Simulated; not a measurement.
# B4H4Fe2, a composed functional: a self-consistent calculation at fixed positions

Program: an electronic-structure code (development build), plane waves with its own PAW datasets. The cell is a known structure type with other elements put in, at an estimated volume. It was generated, and needn't be a real material.

## Input

Lengths are in Å, energies in eV and positions fractional. Keys for the starting density, mixing and convergence are left out.

```yaml
crystal:
  lattice:
    - [5.108741, 0.0, 0.0]
    - [0.0, 5.108741, 0.0]
    - [0.0, 0.0, 2.764192]
  atoms:
    - { symbol: B, position: [0.18, 0.68, 0.5] }
    - { symbol: B, position: [0.32, 0.18, 0.5] }
    - { symbol: B, position: [0.82, 0.32, 0.5] }
    - { symbol: B, position: [0.68, 0.82, 0.5] }
    - { symbol: H, position: [0.39, 0.89, 0.0] }
    - { symbol: H, position: [0.11, 0.39, 0.0] }
    - { symbol: H, position: [0.61, 0.11, 0.0] }
    - { symbol: H, position: [0.89, 0.61, 0.0] }
    - { symbol: Fe, position: [0.0, 0.0, 0.0] }
    - { symbol: Fe, position: [0.5, 0.5, 0.0] }
kpoints:
  mp_grid: { grid: [4, 4, 6], shift: [0.0, 0.0, 0.0] }
magnetization:
  spin_polarized: false
scf:
  occupations: { method: fermi_dirac }
  lower_state_search: "off"
hamiltonian:
  pseudopotentials: { kind: paw }
  xc:
    exchange: { pbe: { weight: 1.0, kappa: 0.561, mu: 0.2526 } }
    correlation: { pbe: { weight: 1.0, beta: 0.0724 } }
basis:
  ecutwfc: 420
```

## Result

- Free energy: -9649.6825 eV per cell, -964.9683 eV per atom (its zero depends on the PAW datasets)
- Energy extrapolated to zero smearing: -9649.5925 eV per cell
- Valence electrons: 48
- k-points at the start of the run: 24
- Spin: not polarised

Electrons near each atom are the smooth valence density's integral over a sphere (radii in Å: B 1.15, H 0.66, Fe 1.40). The spheres may overlap, only waves up to 11 Å⁻¹ are summed, and the values aren't ionic charges.

| Atom | Electrons |
|---|---|
| B 1 | 2.42 |
| B 2 | 2.42 |
| B 3 | 2.42 |
| B 4 | 2.42 |
| H 5 | 0.53 |
| H 6 | 0.53 |
| H 7 | 0.53 |
| H 8 | 0.53 |
| Fe 9 | 15.99 |
| Fe 10 | 15.99 |

Long-wave Fourier components of the smooth valence density, as its integral over the cell times exp(-iG·r), in electrons:

| h k l | d, Å | Re | Im |
|---|---|---|---|
| 1 1 0 | 3.612 | 22.3 | 0.00 |
| 1 -1 0 | 3.612 | 22.3 | 0.00 |
| 0 0 1 | 2.764 | 19.6 | 0.00 |
| 0 2 0 | 2.554 | 18.7 | 0.00 |
| 2 0 0 | 2.554 | 18.7 | 0.00 |
| 1 2 0 | 2.285 | -0.78 | 0.00 |
| 1 -2 0 | 2.285 | 0.78 | 0.00 |
| 2 1 0 | 2.285 | 0.78 | 0.00 |
| 2 -1 0 | 2.285 | -0.78 | 0.00 |
| 1 1 1 | 2.195 | 17.7 | 0.00 |
| 1 1 -1 | 2.195 | 17.7 | 0.00 |
| 1 -1 1 | 2.195 | 17.7 | 0.00 |
| 1 -1 -1 | 2.195 | 17.7 | 0.00 |
| 0 2 1 | 1.876 | 16.5 | 0.00 |

This state isn't known to be the ground state.
